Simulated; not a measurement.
# BPd3Nd, a composed functional: a self-consistent calculation at fixed positions

Program: an electronic-structure code (development build), plane waves with its own PAW datasets. The cell is strained, with displaced atoms. It was generated, and needn't be a real material.

## Input

Lengths are in Å, energies in eV and positions fractional. Keys for the starting density, mixing and convergence are left out.

```yaml
crystal:
  lattice:
    - [3.982624, 0.068637, 0.075629]
    - [0.068637, 4.107332, -0.133192]
    - [0.075629, -0.133192, 4.205039]
  atoms:
    - { symbol: B, position: [0.507017, 0.516252, 0.511767] }
    - { symbol: Pd, position: [0.004417, 0.503714, 0.492692] }
    - { symbol: Pd, position: [0.489138, 2.6e-05, 0.506944] }
    - { symbol: Pd, position: [0.526438, 0.522494, 0.981609] }
    - { symbol: Nd, position: [0.010611, 0.978656, 0.030049] }
kpoints:
  mp_grid: { grid: [5, 5, 4], shift: [0.0, 0.5, 0.0] }
magnetization:
  spin_polarized: false
scf:
  occupations: { method: fermi_dirac }
  lower_state_search: "off"
hamiltonian:
  pseudopotentials: { kind: paw }
  xc: { exchange: slater, correlation: pbe }
basis:
  ecutwfc: 420
```

## Result

- Free energy: -27601.7204 eV per cell, -5520.3441 eV per atom (its zero depends on the PAW datasets)
- Energy extrapolated to zero smearing: -27601.4075 eV per cell
- Valence electrons: 71
- k-points at the start of the run: 51
- Spin: not polarised

Electrons near each atom are the smooth valence density's integral over a sphere (radii in Å: B 1.15, Pd 1.40, Nd 1.40). The spheres may overlap, only waves up to 11 Å⁻¹ are summed, and the values aren't ionic charges.

| Atom | Electrons |
|---|---|
| B 1 | 3.65 |
| Pd 2 | 17.86 |
| Pd 3 | 17.79 |
| Pd 4 | 17.76 |
| Nd 5 | 11.81 |

Long-wave Fourier components of the smooth valence density, as its integral over the cell times exp(-iG·r), in electrons:

| h k l | d, Å | Re | Im |
|---|---|---|---|
| 0 0 1 | 4.196 | -7.26 | 0.03 |
| 0 1 0 | 4.099 | -6.93 | 3.73 |
| 1 0 0 | 3.979 | -6.77 | 0.46 |
| 0 1 -1 | 3.032 | -3.70 | 3.75 |
| 1 0 1 | 2.945 | -3.96 | -1.14 |
| 1 1 0 | 2.907 | -4.29 | -3.40 |
| 0 1 1 | 2.841 | -3.84 | 0.45 |
| 1 0 -1 | 2.833 | -3.46 | 5.92 |
| 1 -1 0 | 2.805 | -3.91 | -2.09 |
| 1 -1 1 | 2.413 | 31.5 | -0.27 |
| 1 1 -1 | 2.410 | 30.8 | -2.48 |
| 1 1 1 | 2.370 | 31.1 | -1.90 |
| 1 -1 -1 | 2.259 | 29.2 | -0.86 |
| 0 0 2 | 2.098 | 27.1 | 0.47 |

This state isn't known to be the ground state.
